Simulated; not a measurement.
# Si4Ru4Er2, PBE: a self-consistent calculation at fixed positions

Program: an electronic-structure code (development build), plane waves with its own PAW datasets. The cell is strained, with displaced atoms. It was generated, and needn't be a real material.

## Input

Lengths are in Å, energies in eV and positions fractional. Keys for the starting density, mixing and convergence are left out.

```yaml
crystal:
  lattice:
    - [-1.864427, 2.024382, 4.856423]
    - [3.953765, -0.000823, 0.092613]
    - [1.862781, 6.229393, -4.921202]
  atoms:
    - { symbol: Si, position: [0.071843, 0.387647, 0.309208] }
    - { symbol: Si, position: [0.560124, 0.367426, 0.807028] }
    - { symbol: Si, position: [0.426264, 0.623603, 0.183912] }
    - { symbol: Si, position: [0.922114, 0.634508, 0.678512] }
    - { symbol: Ru, position: [0.131196, 0.264483, 0.61485] }
    - { symbol: Ru, position: [0.608279, 0.24992, 0.124982] }
    - { symbol: Ru, position: [0.377575, 0.759539, 0.885349] }
    - { symbol: Ru, position: [0.867934, 0.757717, 0.37421] }
    - { symbol: Er, position: [0.992806, 0.017894, 0.992961] }
    - { symbol: Er, position: [0.49129, 0.007449, 0.494723] }
kpoints:
  mp_grid: { grid: [4, 5, 3], shift: [0.0, 0.5, 0.5] }
magnetization:
  spin_polarized: false
scf:
  occupations: { method: fermi_dirac }
  lower_state_search: "off"
hamiltonian:
  pseudopotentials: { kind: paw }
  xc: pbe
basis:
  ecutwfc: 420
```

## Result

- Free energy: -50237.5537 eV per cell, -5023.7554 eV per atom (its zero depends on the PAW datasets)
- Energy extrapolated to zero smearing: -50236.9185 eV per cell
- Valence electrons: 124
- k-points at the start of the run: 31
- Spin: not polarised

Electrons near each atom are the smooth valence density's integral over a sphere (radii in Å: Si 1.40, Ru 1.40, Er 1.40). The spheres may overlap, only waves up to 11 Å⁻¹ are summed, and the values aren't ionic charges.

| Atom | Electrons |
|---|---|
| Si 1 | 4.02 |
| Si 2 | 4.02 |
| Si 3 | 4.26 |
| Si 4 | 3.95 |
| Ru 5 | 15.50 |
| Ru 6 | 15.52 |
| Ru 7 | 15.50 |
| Ru 8 | 15.50 |
| Er 9 | 20.02 |
| Er 10 | 20.05 |

Long-wave Fourier components of the smooth valence density, as its integral over the cell times exp(-iG·r), in electrons:

| h k l | d, Å | Re | Im |
|---|---|---|---|
| 0 0 1 | 7.653 | -0.09 | -1.25 |
| 1 0 0 | 5.093 | -2.01 | -1.15 |
| 1 0 -1 | 4.915 | -15.3 | -0.79 |
| 0 0 2 | 3.826 | 30.9 | 2.23 |
| 1 0 1 | 3.783 | 25.7 | 2.58 |
| 0 1 0 | 3.726 | 28.0 | -2.50 |
| 1 -1 -1 | 3.608 | 26.1 | 2.82 |
| 1 0 -2 | 3.571 | 1.50 | -3.26 |
| 0 1 1 | 3.528 | 1.05 | -0.38 |
| 1 -1 0 | 3.477 | 0.76 | 0.85 |
| 0 1 -1 | 3.196 | 0.64 | 0.04 |
| 1 -1 -2 | 3.086 | 0.53 | 2.48 |
| 0 1 2 | 2.854 | -4.86 | 1.91 |
| 1 -1 1 | 2.853 | -5.31 | 2.30 |

This state isn't known to be the ground state.
